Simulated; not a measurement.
# Br2Ba2Pd2, PBE with spin-orbit coupling: a self-consistent calculation at fixed positions

Program: an electronic-structure code (development build), plane waves with its own PAW datasets. The cell is a known structure type with other elements put in, at an estimated volume. It was generated, and needn't be a real material.

## Input

Lengths are in Å, energies in eV and positions fractional. Keys for the starting density, mixing and convergence are left out.

```yaml
crystal:
  lattice:
    - [4.762691, 0.0, 0.0]
    - [0.0, 4.762691, 0.0]
    - [0.0, 0.0, 7.766171]
  atoms:
    - { symbol: Br, position: [0.25, 0.25, 0.6556] }
    - { symbol: Br, position: [0.75, 0.75, 0.3444] }
    - { symbol: Ba, position: [0.25, 0.25, 0.196] }
    - { symbol: Ba, position: [0.75, 0.75, 0.804] }
    - { symbol: Pd, position: [0.75, 0.25, 0.0] }
    - { symbol: Pd, position: [0.25, 0.75, 0.0] }
kpoints:
  mp_grid: { grid: [4, 4, 3], shift: [0.0, 0.0, 0.5] }
magnetization:
  noncollinear: true
  spin_orbit: true
scf:
  occupations: { method: methfessel_paxton, width: 0.036 }
hamiltonian:
  pseudopotentials: { kind: paw_fr }
  xc: pbe
basis:
  ecutwfc: 420
```

## Result

- Free energy: -31429.7645 eV per cell, -5238.2941 eV per atom (its zero depends on the PAW datasets)
- Energy extrapolated to zero smearing: -31429.7642 eV per cell
- Valence electrons: 70
- k-points at the start of the run: 12
- Spin: spinor wavefunctions, with every site's spin moment under 0.01 μB

Electrons near each atom are the smooth valence density's integral over a sphere (radii in Å: Br 1.40, Ba 1.40, Pd 1.40). The spheres may overlap, only waves up to 11 Å⁻¹ are summed, and the values aren't ionic charges.

| Atom | Electrons |
|---|---|
| Br 1 | 6.05 |
| Br 2 | 6.05 |
| Ba 3 | 7.49 |
| Ba 4 | 7.49 |
| Pd 5 | 17.32 |
| Pd 6 | 17.32 |

Long-wave Fourier components of the smooth valence density, as its integral over the cell times exp(-iG·r), in electrons:

| h k l | d, Å | Re | Im |
|---|---|---|---|
| 0 0 1 | 7.766 | 32.1 | 0.00 |
| 0 1 1 | 4.060 | -2.64 | 0.00 |
| 0 1 -1 | 4.060 | 2.64 | 0.00 |
| 1 0 1 | 4.060 | -2.64 | 0.00 |
| 1 0 -1 | 4.060 | 2.64 | 0.00 |
| 0 0 2 | 3.883 | 16.7 | 0.00 |
| 1 1 0 | 3.368 | 10.1 | 0.00 |
| 1 -1 0 | 3.368 | -10.1 | 0.00 |
| 1 1 1 | 3.090 | 24.9 | 0.00 |
| 1 1 -1 | 3.090 | 24.9 | 0.00 |
| 1 -1 1 | 3.090 | -24.9 | 0.00 |
| 1 -1 -1 | 3.090 | -24.9 | 0.00 |
| 0 1 2 | 3.010 | -9.73 | 0.00 |
| 0 1 -2 | 3.010 | 9.73 | 0.00 |

This state isn't known to be the ground state.
